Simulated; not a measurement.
# Pb, PBE: a self-consistent calculation at fixed positions

Program: an electronic-structure code (development build), plane waves with its own PAW datasets. The cell is a known structure type with other elements put in, then strained and with its atoms displaced. It was generated, and needn't be a real material.

## Input

Lengths are in Å, energies in eV and positions fractional. Keys for the starting density, mixing and convergence are left out.

```yaml
crystal:
  lattice:
    - [1.694602, 1.086846, 2.42017]
    - [-1.82367, 1.156043, 2.489181]
    - [-0.004608, -2.17611, 2.424824]
  atoms:
    - { symbol: Pb, position: [0.033852, 0.995882, 0.024615] }
kpoints:
  mp_grid: { grid: [6, 6, 6], shift: [0.5, 0.0, 0.5] }
magnetization:
  spin_polarized: false
scf:
  occupations: { method: fermi_dirac }
  lower_state_search: "off"
hamiltonian:
  pseudopotentials: { kind: paw }
  xc: pbe
basis:
  ecutwfc: 420
```

## Result

- Free energy: -11906.2366 eV per cell, -11906.2366 eV per atom (its zero depends on the PAW datasets)
- Energy extrapolated to zero smearing: -11906.2274 eV per cell
- Valence electrons: 14
- k-points at the start of the run: 108
- Spin: not polarised

Electrons near each atom are the smooth valence density's integral over a sphere (radii in Å: Pb 1.40). The spheres may overlap, only waves up to 11 Å⁻¹ are summed, and the values aren't ionic charges.

| Atom | Electrons |
|---|---|
| Pb 1 | 12.04 |

Long-wave Fourier components of the smooth valence density, as its integral over the cell times exp(-iG·r), in electrons:

| h k l | d, Å | Re | Im |
|---|---|---|---|
| 0 0 1 | 2.987 | 7.33 | -1.14 |
| 0 1 0 | 2.939 | 7.30 | 0.19 |
| 1 0 0 | 2.795 | 6.74 | -1.45 |
| 1 1 0 | 2.471 | 5.81 | -1.10 |
| 1 1 1 | 2.443 | 5.47 | -1.94 |
| 0 1 1 | 2.375 | 5.55 | -0.72 |
| 1 0 1 | 2.341 | 5.10 | -1.96 |
| 0 1 -1 | 1.895 | 3.80 | 0.69 |
| 1 0 -1 | 1.832 | 3.61 | -0.21 |
| 1 -1 0 | 1.757 | 3.23 | -0.79 |
| 1 1 -1 | 1.613 | 2.71 | -0.09 |
| 1 2 1 | 1.613 | 2.59 | -0.84 |
| 1 1 2 | 1.590 | 2.31 | -1.25 |
| 2 1 1 | 1.554 | 2.11 | -1.31 |

This state isn't known to be the ground state.
